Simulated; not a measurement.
# Na2C4Zn2N4, a composed functional: a self-consistent calculation at fixed positions

Program: an electronic-structure code (development build), plane waves with its own PAW datasets. The cell is a known structure type with other elements put in, at an estimated volume. It was generated, and needn't be a real material.

## Input

Lengths are in Å, energies in eV and positions fractional. Keys for the starting density, mixing and convergence are left out.

```yaml
crystal:
  lattice:
    - [0.0, 3.65374, 0.0]
    - [3.23617, -1.82687, 0.0]
    - [0.611081, 0.0, -17.072027]
  atoms:
    - { symbol: Na, position: [0.9611, 0.0, 0.25] }
    - { symbol: Na, position: [0.0389, 0.0, 0.75] }
    - { symbol: C, position: [0.8008, 0.3862, 0.8911] }
    - { symbol: C, position: [0.4146, 0.6138, 0.6089] }
    - { symbol: C, position: [0.1992, 0.6138, 0.1089] }
    - { symbol: C, position: [0.5854, 0.3862, 0.3911] }
    - { symbol: Zn, position: [0.5, 0.5, 0.5] }
    - { symbol: Zn, position: [0.0, 0.5, 0.0] }
    - { symbol: "N", position: [0.693, 0.3216, 0.8282] }
    - { symbol: "N", position: [0.3714, 0.6784, 0.6718] }
    - { symbol: "N", position: [0.307, 0.6784, 0.1718] }
    - { symbol: "N", position: [0.6286, 0.3216, 0.3282] }
kpoints:
  mp_grid: { grid: [6, 6, 1], shift: [0.0, 0.0, 0.5] }
magnetization:
  spin_polarized: false
scf:
  occupations: { method: fermi_dirac }
  lower_state_search: "off"
hamiltonian:
  pseudopotentials: { kind: paw }
  xc: { exchange: r2scan, correlation: pbe }
basis:
  ecutwfc: 500
```

## Result

- Free energy: -12171.5844 eV per cell, -1014.2987 eV per atom (its zero depends on the PAW datasets)
- Energy extrapolated to zero smearing: -12171.5356 eV per cell
- Valence electrons: 78
- k-points at the start of the run: 13
- Spin: not polarised

Electrons near each atom are the smooth valence density's integral over a sphere (radii in Å: Na 1.40, C 1.06, Zn 1.40, N 1.02). The spheres may overlap, only waves up to 11 Å⁻¹ are summed, and the values aren't ionic charges.

| Atom | Electrons |
|---|---|
| Na 1 | 8.28 |
| Na 2 | 8.28 |
| C 3 | 4.69 |
| C 4 | 4.69 |
| C 5 | 4.69 |
| C 6 | 4.69 |
| Zn 7 | 11.31 |
| Zn 8 | 11.31 |
| N 9 | 5.43 |
| N 10 | 5.43 |
| N 11 | 5.43 |
| N 12 | 5.43 |

Long-wave Fourier components of the smooth valence density, as its integral over the cell times exp(-iG·r), in electrons:

| h k l | d, Å | Re | Im |
|---|---|---|---|
| 0 0 2 | 8.536 | -2.04 | 0.00 |
| 0 0 4 | 4.268 | 17.3 | 0.00 |
| 0 1 0 | 3.234 | -17.4 | 0.00 |
| 1 0 0 | 3.181 | 3.17 | 0.00 |
| 1 -1 0 | 3.181 | 3.17 | 0.00 |
| 1 0 1 | 3.137 | 23.3 | 0.00 |
| 1 -1 -1 | 3.137 | -23.3 | 0.00 |
| 1 0 -1 | 3.118 | 21.9 | 0.00 |
| 1 -1 1 | 3.118 | -21.9 | 0.00 |
| 0 1 2 | 3.061 | -12.1 | 0.00 |
| 1 0 2 | 2.998 | -25.2 | 0.00 |
| 1 -1 -2 | 2.998 | -25.2 | 0.00 |
| 0 1 -2 | 2.989 | -44.1 | 0.00 |
| 1 0 -2 | 2.964 | 6.38 | 0.00 |

This state isn't known to be the ground state.
